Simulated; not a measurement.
# Br2ErRbTe, PBE: a self-consistent calculation at fixed positions

Program: an electronic-structure code (development build), plane waves with its own PAW datasets. The cell is a crystal's, with a point defect. It was generated, and needn't be a real material.

## Input

Lengths are in Å, energies in eV and positions fractional. Keys for the starting density, mixing and convergence are left out.

```yaml
crystal:
  lattice:
    - [4.493926, -0.013664, -0.048522]
    - [-2.258797, 4.051646, -0.089433]
    - [-0.083904, -2.944897, 9.102234]
  atoms:
    - { symbol: Br, position: [0.2497, 0.480498, 0.718336] }
    - { symbol: Br, position: [0.725113, 0.511691, 0.298791] }
    - { symbol: Er, position: [0.52652, 0.034713, 0.507807] }
    - { symbol: Rb, position: [0.021603, 0.038142, 0.012563] }
    - { symbol: Te, position: [0.125849, 0.326051, 0.364479] }
kpoints:
  mp_grid: { grid: [5, 5, 2], shift: [0.0, 0.0, 0.0] }
magnetization:
  spin_polarized: false
scf:
  occupations: { method: fermi_dirac }
  lower_state_search: "off"
hamiltonian:
  pseudopotentials: { kind: paw }
  xc: pbe
basis:
  ecutwfc: 420
```

## Result

- Free energy: -27901.8536 eV per cell, -5580.3707 eV per atom (its zero depends on the PAW datasets)
- Energy extrapolated to zero smearing: -27901.5824 eV per cell
- Valence electrons: 61
- k-points at the start of the run: 26
- Spin: not polarised

Electrons near each atom are the smooth valence density's integral over a sphere (radii in Å: Br 1.40, Er 1.40, Rb 1.40, Te 1.40). The spheres may overlap, only waves up to 11 Å⁻¹ are summed, and the values aren't ionic charges.

| Atom | Electrons |
|---|---|
| Br 1 | 6.09 |
| Br 2 | 6.35 |
| Er 3 | 20.13 |
| Rb 4 | 7.47 |
| Te 5 | 14.54 |

Long-wave Fourier components of the smooth valence density, as its integral over the cell times exp(-iG·r), in electrons:

| h k l | d, Å | Re | Im |
|---|---|---|---|
| 0 0 1 | 9.014 | -25.8 | -10.7 |
| 0 0 2 | 4.507 | 13.7 | 10.5 |
| 0 1 -1 | 4.029 | 1.44 | 5.01 |
| 1 -1 0 | 3.892 | -6.32 | 10.9 |
| 1 0 0 | 3.850 | -3.68 | -6.29 |
| 0 1 0 | 3.813 | 8.16 | -15.1 |
| 1 0 -1 | 3.808 | 15.0 | 8.06 |
| 1 -1 1 | 3.790 | 19.7 | -9.57 |
| 0 1 -2 | 3.556 | 19.0 | 4.67 |
| 1 -1 -1 | 3.390 | 17.2 | -1.06 |
| 1 0 1 | 3.323 | 16.3 | -4.74 |
| 1 0 -2 | 3.242 | -15.3 | -4.21 |
| 1 -1 2 | 3.197 | -18.6 | 2.11 |
| 0 1 1 | 3.154 | -11.8 | 11.6 |

This state isn't known to be the ground state.
